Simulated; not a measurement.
# Cr4As4, PBE: a self-consistent calculation at fixed positions

Program: an electronic-structure code (development build), plane waves with its own PAW datasets. The cell is strained, with displaced atoms. It was generated, and needn't be a real material.

## Input

Lengths are in Å, energies in eV and positions fractional. Keys for the starting density, mixing and convergence are left out.

```yaml
crystal:
  lattice:
    - [6.306736, -0.031325, -0.089214]
    - [-0.028903, 5.751957, 0.034894]
    - [-0.049984, 0.021188, 3.546987]
  atoms:
    - { symbol: Cr, position: [0.188937, 0.003481, 0.21479] }
    - { symbol: Cr, position: [0.824784, 0.005302, 0.741989] }
    - { symbol: Cr, position: [0.699482, 0.490817, 0.763338] }
    - { symbol: Cr, position: [0.308399, 0.516825, 0.284917] }
    - { symbol: As, position: [0.566456, 0.204053, 0.318529] }
    - { symbol: As, position: [0.436998, 0.807458, 0.761226] }
    - { symbol: As, position: [0.077377, 0.291436, 0.75039] }
    - { symbol: As, position: [0.915862, 0.693125, 0.264405] }
kpoints:
  mp_grid: { grid: [3, 3, 5], shift: [0.0, 0.0, 0.5] }
magnetization:
  spin_polarized: false
scf:
  occupations: { method: gaussian, width: 0.0213 }
  lower_state_search: "off"
hamiltonian:
  pseudopotentials: { kind: paw }
  xc: pbe
basis:
  ecutwfc: 420
```

## Result

- Free energy: -32935.2396 eV per cell, -4116.9050 eV per atom (its zero depends on the PAW datasets)
- Energy extrapolated to zero smearing: -32935.2388 eV per cell
- Valence electrons: 116
- k-points at the start of the run: 23
- Spin: not polarised

Electrons near each atom are the smooth valence density's integral over a sphere (radii in Å: Cr 1.40, As 1.40). The spheres may overlap, only waves up to 11 Å⁻¹ are summed, and the values aren't ionic charges.

| Atom | Electrons |
|---|---|
| Cr 1 | 13.44 |
| Cr 2 | 13.51 |
| Cr 3 | 13.49 |
| Cr 4 | 13.39 |
| As 5 | 14.26 |
| As 6 | 14.22 |
| As 7 | 14.35 |
| As 8 | 14.25 |

Long-wave Fourier components of the smooth valence density, as the integral over the cell of the density times exp(-iG·r), in electrons:

| h k l | d, Å | Re | Im |
|---|---|---|---|
| 1 0 0 | 6.305 | 0.79 | 0.53 |
| 0 1 0 | 5.751 | 0.48 | -0.79 |
| 1 -1 0 | 4.270 | 3.73 | -0.69 |
| 1 1 0 | 4.229 | 3.21 | -2.44 |
| 0 0 1 | 3.546 | -4.46 | 1.51 |
| 2 0 0 | 3.152 | -2.45 | 2.00 |
| 1 0 -1 | 3.128 | 21.0 | -2.76 |
| 1 0 1 | 3.054 | -13.6 | -1.63 |
| 0 1 1 | 3.034 | 4.88 | 5.39 |
| 0 1 -1 | 3.002 | -0.34 | 1.68 |
| 0 2 0 | 2.876 | 4.62 | -2.32 |
| 2 -1 0 | 2.776 | 32.4 | 0.50 |
| 1 -1 -1 | 2.766 | 33.3 | -0.44 |
| 2 1 0 | 2.753 | -25.8 | -0.79 |

This state isn't known to be the ground state. Spin polarisation was switched off, and a magnetic state may lie much lower.
